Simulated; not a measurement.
# HgGeCu2Se4, PBE: a self-consistent calculation at fixed positions

Program: an electronic-structure code (development build), plane waves with its own PAW datasets. The cell is a known structure type with other elements put in, then strained and with its atoms displaced. It was generated, and needn't be a real material.

## Input

Lengths are in Å, energies in eV and positions fractional. Keys for the starting density, mixing and convergence are left out.

```yaml
crystal:
  lattice:
    - [-0.012529, 5.637378, 0.001962]
    - [5.673584, -0.012529, 0.004296]
    - [2.826347, 2.810515, -5.497158]
  atoms:
    - { symbol: Hg, position: [0.976796, 0.913728, 0.011692] }
    - { symbol: Ge, position: [0.478833, 0.488948, 0.050357] }
    - { symbol: Cu, position: [0.286935, 0.728308, 0.468864] }
    - { symbol: Cu, position: [0.776614, 0.302823, 0.446656] }
    - { symbol: Se, position: [0.597291, 0.635377, 0.238056] }
    - { symbol: Se, position: [0.391421, 0.900644, 0.750748] }
    - { symbol: Se, position: [0.20517, 0.168695, 0.22567] }
    - { symbol: Se, position: [0.794859, 0.443667, 0.764343] }
kpoints:
  mp_grid: { grid: [4, 4, 3], shift: [0.0, 0.5, 0.0] }
magnetization:
  spin_polarized: false
scf:
  occupations: { method: methfessel_paxton, width: 0.0659 }
  lower_state_search: "off"
hamiltonian:
  pseudopotentials: { kind: paw }
  xc: pbe
basis:
  ecutwfc: 420
```

## Result

- Free energy: -53230.7828 eV per cell, -6653.8479 eV per atom (its zero depends on the PAW datasets)
- Energy extrapolated to zero smearing: -53230.7828 eV per cell
- Valence electrons: 136
- k-points at the start of the run: 24
- Spin: not polarised

Electrons near each atom are the smooth valence density's integral over a sphere (radii in Å: Hg 1.40, Ge 1.40, Cu 1.40, Se 1.40). The spheres may overlap, only waves up to 11 Å⁻¹ are summed, and the values aren't ionic charges.

| Atom | Electrons |
|---|---|
| Hg 1 | 18.98 |
| Ge 2 | 14.25 |
| Cu 3 | 18.76 |
| Cu 4 | 18.45 |
| Se 5 | 16.14 |
| Se 6 | 15.25 |
| Se 7 | 15.56 |
| Se 8 | 15.24 |

Long-wave Fourier components of the smooth valence density, as its integral over the cell times exp(-iG·r), in electrons:

| h k l | d, Å | Re | Im |
|---|---|---|---|
| 0 0 1 | 5.500 | -0.31 | -13.8 |
| 0 1 0 | 5.045 | -9.64 | 10.0 |
| 0 1 1 | 5.039 | 3.14 | 10.5 |
| 1 0 0 | 5.018 | -10.7 | 0.26 |
| 1 0 1 | 5.016 | -1.35 | 3.87 |
| 1 -1 0 | 4.008 | -1.79 | -12.8 |
| 1 1 1 | 3.990 | -6.72 | 9.99 |
| 1 -1 1 | 3.240 | 61.3 | -45.1 |
| 1 -1 -1 | 3.238 | 41.1 | 28.1 |
| 1 1 0 | 3.232 | 39.2 | -40.1 |
| 1 1 2 | 3.227 | 56.2 | 53.0 |
| 0 1 -1 | 3.082 | 12.9 | -1.21 |
| 0 1 2 | 3.078 | 3.30 | 4.88 |
| 1 0 -1 | 3.075 | 10.6 | -1.69 |

This state isn't known to be the ground state.
